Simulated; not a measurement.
# Nd3GaN, a composed functional: a self-consistent calculation at fixed positions

Program: an electronic-structure code (development build), plane waves with its own PAW datasets. The cell is disordered. It was generated, and needn't be a real material.

## Input

Lengths are in Å, energies in eV and positions fractional. Keys for the starting density, mixing and convergence are left out.

```yaml
crystal:
  lattice:
    - [4.979329, 0.9634, 0.258912]
    - [-0.337192, 5.467073, 0.405347]
    - [-0.91173, -0.177946, 4.986445]
  atoms:
    - { symbol: Nd, position: [0.906768, 0.07843, 0.848289] }
    - { symbol: Nd, position: [0.815913, 0.598471, 0.451409] }
    - { symbol: Nd, position: [0.453793, 0.149999, 0.283421] }
    - { symbol: Ga, position: [0.105596, 0.55991, 0.990637] }
    - { symbol: "N", position: [0.002698, 0.009173, 0.364607] }
kpoints:
  mp_grid: { grid: [4, 4, 4], shift: [0.0, 0.0, 0.0] }
magnetization:
  spin_polarized: false
scf:
  occupations: { method: tetrahedron }
  lower_state_search: "off"
hamiltonian:
  pseudopotentials: { kind: paw }
  xc: { exchange: { rpw86: 0.8, rpbe: 0.2 }, correlation: lyp }
basis:
  ecutwfc: 420
```

## Result

- Free energy: -26315.8846 eV per cell, -5263.1769 eV per atom (its zero depends on the PAW datasets)
- Valence electrons: 60
- k-points at the start of the run: 36
- Spin: not polarised

Electrons near each atom are the smooth valence density's integral over a sphere (radii in Å: Nd 1.40, Ga 1.40, N 1.02). The spheres may overlap, only waves up to 11 Å⁻¹ are summed, and the values aren't ionic charges.

| Atom | Electrons |
|---|---|
| Nd 1 | 11.62 |
| Nd 2 | 11.60 |
| Nd 3 | 11.62 |
| Ga 4 | 12.12 |
| N 5 | 4.65 |

Long-wave Fourier components of the smooth valence density, as its integral over the cell times exp(-iG·r), in electrons:

| h k l | d, Å | Re | Im |
|---|---|---|---|
| 0 1 0 | 5.432 | 0.86 | -3.54 |
| 0 0 1 | 5.016 | 2.33 | -7.42 |
| 1 0 0 | 4.984 | 16.2 | 5.03 |
| 1 1 0 | 3.959 | -6.87 | 10.4 |
| 0 1 1 | 3.816 | -4.85 | -1.97 |
| 1 0 -1 | 3.814 | 11.4 | -20.5 |
| 0 1 -1 | 3.567 | -0.46 | -0.95 |
| 1 -1 0 | 3.440 | -2.87 | -5.00 |
| 1 0 1 | 3.310 | 4.26 | -0.92 |
| 1 1 -1 | 3.207 | 1.87 | 1.12 |
| 1 -1 -1 | 3.042 | 2.82 | 12.4 |
| 1 1 1 | 3.017 | 5.05 | 20.0 |
| 0 2 0 | 2.716 | 12.7 | -21.9 |
| 1 -1 1 | 2.668 | -20.0 | 12.4 |

This state isn't known to be the ground state.
